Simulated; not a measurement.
# Mo6Te8, PBEsol: a self-consistent calculation at fixed positions

Program: an electronic-structure code (development build), plane waves with its own PAW datasets. The cell is a slab in vacuum. It was generated, and needn't be a real material.

## Input

Lengths are in Å, energies in eV and positions fractional. Keys for the starting density, mixing and convergence are left out.

```yaml
crystal:
  lattice:
    - [9.784078, 0.0, 0.0]
    - [-0.332691, -7.076381, 0.0]
    - [0.0, 0.0, 22.45791991]
  atoms:
    - { symbol: Mo, position: [0.265247, 0.250175, 0.47024283] }
    - { symbol: Mo, position: [0.415193, 0.958058, 0.46033858] }
    - { symbol: Mo, position: [0.35732, 0.075016, 0.56627487] }
    - { symbol: Mo, position: [0.232761, 0.74435, 0.5268048] }
    - { symbol: Mo, position: [0.075215, 0.04922, 0.54007096] }
    - { symbol: Mo, position: [0.149113, 0.908078, 0.43013258] }
    - { symbol: Te, position: [0.542016, 0.290327, 0.49730735] }
    - { symbol: Te, position: [0.961867, 0.710033, 0.49564493] }
    - { symbol: Te, position: [0.307158, 0.616449, 0.41664089] }
    - { symbol: Te, position: [0.678852, 0.869692, 0.41353775] }
    - { symbol: Te, position: [0.994965, 0.243702, 0.44032881] }
    - { symbol: Te, position: [0.189968, 0.3777, 0.58442991] }
    - { symbol: Te, position: [0.827768, 0.121596, 0.58646225] }
    - { symbol: Te, position: [0.503181, 0.755072, 0.55643707] }
kpoints:
  mp_grid: { grid: [2, 3, 1], shift: [0.5, 0.5, 0.0] }
magnetization:
  spin_polarized: false
scf:
  occupations: { method: fermi_dirac }
hamiltonian:
  pseudopotentials: { kind: paw }
  xc: pbesol
basis:
  ecutwfc: 420
efield:
  axis: 3
  dipole_correction: true
  amplitude: 0.09
```

## Result

- Free energy: -84591.5368 eV per cell, -6042.2526 eV per atom (its zero depends on the PAW datasets)
- Energy extrapolated to zero smearing: -84591.2768 eV per cell
- Valence electrons: 212
- k-points at the start of the run: 3
- Spin: not polarised

Electrons near each atom are the smooth valence density's integral over a sphere (radii in Å: Mo 1.40, Te 1.40). The spheres may overlap, only waves up to 11 Å⁻¹ are summed, and the values aren't ionic charges.

| Atom | Electrons |
|---|---|
| Mo 1 | 12.76 |
| Mo 2 | 12.83 |
| Mo 3 | 12.72 |
| Mo 4 | 12.78 |
| Mo 5 | 12.71 |
| Mo 6 | 12.75 |
| Te 7 | 14.11 |
| Te 8 | 14.13 |
| Te 9 | 14.23 |
| Te 10 | 13.94 |
| Te 11 | 14.10 |
| Te 12 | 14.17 |
| Te 13 | 13.98 |
| Te 14 | 14.14 |

Long-wave Fourier components of the smooth valence density, as its integral over the cell times exp(-iG·r), in electrons:

| h k l | d, Å | Re | Im |
|---|---|---|---|
| 0 0 1 | 22.458 | -195 | -1.46 |
| 0 0 2 | 11.229 | 149 | 2.58 |
| 1 0 0 | 9.773 | 1.02 | -52.3 |
| 1 0 1 | 8.961 | -1.03 | 50.5 |
| 1 0 -1 | 8.961 | -0.39 | 48.0 |
| 0 0 3 | 7.486 | -87.4 | -3.15 |
| 1 0 2 | 7.372 | 0.49 | -41.8 |
| 1 0 -2 | 7.372 | -0.64 | -39.5 |
| 0 1 0 | 7.076 | 37.8 | 0.76 |
| 0 1 1 | 6.749 | -22.1 | -0.28 |
| 0 1 -1 | 6.749 | -47.3 | -1.22 |
| 0 1 2 | 5.987 | 6.73 | -0.17 |
| 0 1 -2 | 5.987 | 45.5 | 1.66 |
| 1 0 3 | 5.943 | 0.37 | 27.3 |

This state isn't known to be the ground state.
